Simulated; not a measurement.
# Os4Si4La2O8B4Ni2, r2SCAN: a self-consistent calculation at fixed positions

Program: an electronic-structure code (development build), plane waves with its own PAW datasets. The cell is a stack of two films. It was generated, and needn't be a real material.

## Input

Lengths are in Å, energies in eV and positions fractional. Keys for the starting density, mixing and convergence are left out.

```yaml
crystal:
  lattice:
    - [4.224152, 0.000757, -0.032704]
    - [1.73773, -5.214011, -0.060597]
    - [-0.099268, 0.116055, 12.674143]
  atoms:
    - { symbol: Os, position: [0.018132, 0.582809, 0.012838], spin: 2.0 }
    - { symbol: Os, position: [0.164944, 0.287489, 0.312122], spin: -2.0 }
    - { symbol: Os, position: [0.58387, 0.4307, 0.164606], spin: 2.0 }
    - { symbol: Os, position: [0.750581, 0.135647, 0.464574], spin: -2.0 }
    - { symbol: Si, position: [0.776851, 0.072393, 0.275329] }
    - { symbol: Si, position: [0.922813, 0.768412, 0.573491] }
    - { symbol: Si, position: [0.977169, 0.6361, 0.200948] }
    - { symbol: Si, position: [0.133874, 0.345198, 0.496332] }
    - { symbol: La, position: [0.304671, 0.016854, 0.088939] }
    - { symbol: La, position: [0.456441, 0.697886, 0.376104] }
    - { symbol: O, position: [0.649045, 0.963068, 0.944841] }
    - { symbol: O, position: [0.043183, 0.550583, 0.841246] }
    - { symbol: O, position: [0.609907, 0.365606, 0.942509] }
    - { symbol: O, position: [0.018521, 0.362276, 0.689634] }
    - { symbol: B, position: [0.873128, 0.645742, 0.731368] }
    - { symbol: B, position: [0.711963, 0.182337, 0.864934] }
    - { symbol: B, position: [0.163655, 0.283897, 0.787704] }
    - { symbol: B, position: [0.351585, 0.762624, 0.650752] }
    - { symbol: Ni, position: [0.334372, 0.768619, 0.89153], spin: 2.0 }
    - { symbol: Ni, position: [0.731145, 0.16404, 0.638763], spin: -2.0 }
    - { symbol: O, position: [0.537716, 0.714622, 0.744994] }
    - { symbol: O, position: [0.057923, 0.110544, 0.842306] }
    - { symbol: O, position: [0.491835, 0.211072, 0.785293] }
    - { symbol: O, position: [0.008695, 0.822292, 0.679618] }
kpoints:
  mp_grid: { grid: [5, 4, 2], shift: [0.0, 0.0, 0.0] }
magnetization:
  spin_polarized: true
scf:
  occupations: { method: methfessel_paxton, width: 0.263 }
hamiltonian:
  pseudopotentials: { kind: paw }
  xc: r2scan
basis:
  ecutwfc: 500
```

## Result

- Free energy: -77540.4044 eV per cell, -3230.8502 eV per atom (its zero depends on the PAW datasets)
- Energy extrapolated to zero smearing: -77540.4084 eV per cell
- Valence electrons: 198
- k-points at the start of the run: 22
- Spin: collinear
- Total spin moment of the cell: about 2.4 μB

Electrons near each atom are the smooth valence density's integral over a sphere (radii in Å: Os 1.40, Si 1.40, La 1.40, O 0.95, B 1.15, Ni 1.38). The spheres may overlap, only waves up to 11 Å⁻¹ are summed, and the values aren't ionic charges. The spin moments are the program's own, from other spheres that don't overlap.

| Atom | Electrons | Spin moment, μB |
|---|---|---|
| Os 1 | 14.71 | 1.23 |
| Os 2 | 15.30 | 0.04 |
| Os 3 | 15.12 | 0.12 |
| Os 4 | 15.36 | -0.13 |
| Si 5 | 4.16 | 0.00 |
| Si 6 | 6.02 | 0.00 |
| Si 7 | 4.25 | -0.01 |
| Si 8 | 3.90 | -0.03 |
| La 9 | 8.35 | 0.01 |
| La 10 | 8.33 | 0.00 |
| O 11 | 5.75 | 0.15 |
| O 12 | 5.96 | 0.06 |
| O 13 | 5.86 | 0.17 |
| O 14 | 6.04 | -0.03 |
| B 15 | 5.13 | 0.00 |
| B 16 | 5.70 | 0.00 |
| B 17 | 6.21 | 0.00 |
| B 18 | 4.14 | 0.01 |
| Ni 19 | 17.83 | 1.40 |
| Ni 20 | 18.27 | -1.12 |
| O 21 | 6.12 | 0.02 |
| O 22 | 6.14 | 0.04 |
| O 23 | 6.26 | -0.01 |
| O 24 | 6.37 | -0.02 |

Long-wave Fourier components of the smooth valence density, as its integral over the cell times exp(-iG·r), in electrons:

| h k l | d, Å | Re | Im |
|---|---|---|---|
| 0 0 1 | 12.671 | 14.0 | 20.4 |
| 0 0 2 | 6.336 | -5.97 | 11.2 |
| 0 1 0 | 5.214 | -3.98 | -16.2 |
| 0 1 -1 | 4.853 | -6.41 | 11.0 |
| 0 1 1 | 4.791 | -28.8 | 39.6 |
| 0 0 3 | 4.224 | 9.20 | 6.40 |
| 0 1 -2 | 4.062 | 19.8 | 8.58 |
| 1 0 0 | 4.008 | -1.43 | 6.83 |
| 0 1 2 | 3.990 | -3.55 | 12.6 |
| 1 0 -1 | 3.831 | 0.70 | -26.7 |
| 1 1 0 | 3.812 | 17.8 | 6.84 |
| 1 0 1 | 3.811 | -13.6 | -16.4 |
| 1 1 -1 | 3.672 | -1.01 | -19.8 |
| 1 1 1 | 3.628 | -14.9 | 0.01 |

This state isn't known to be the ground state.
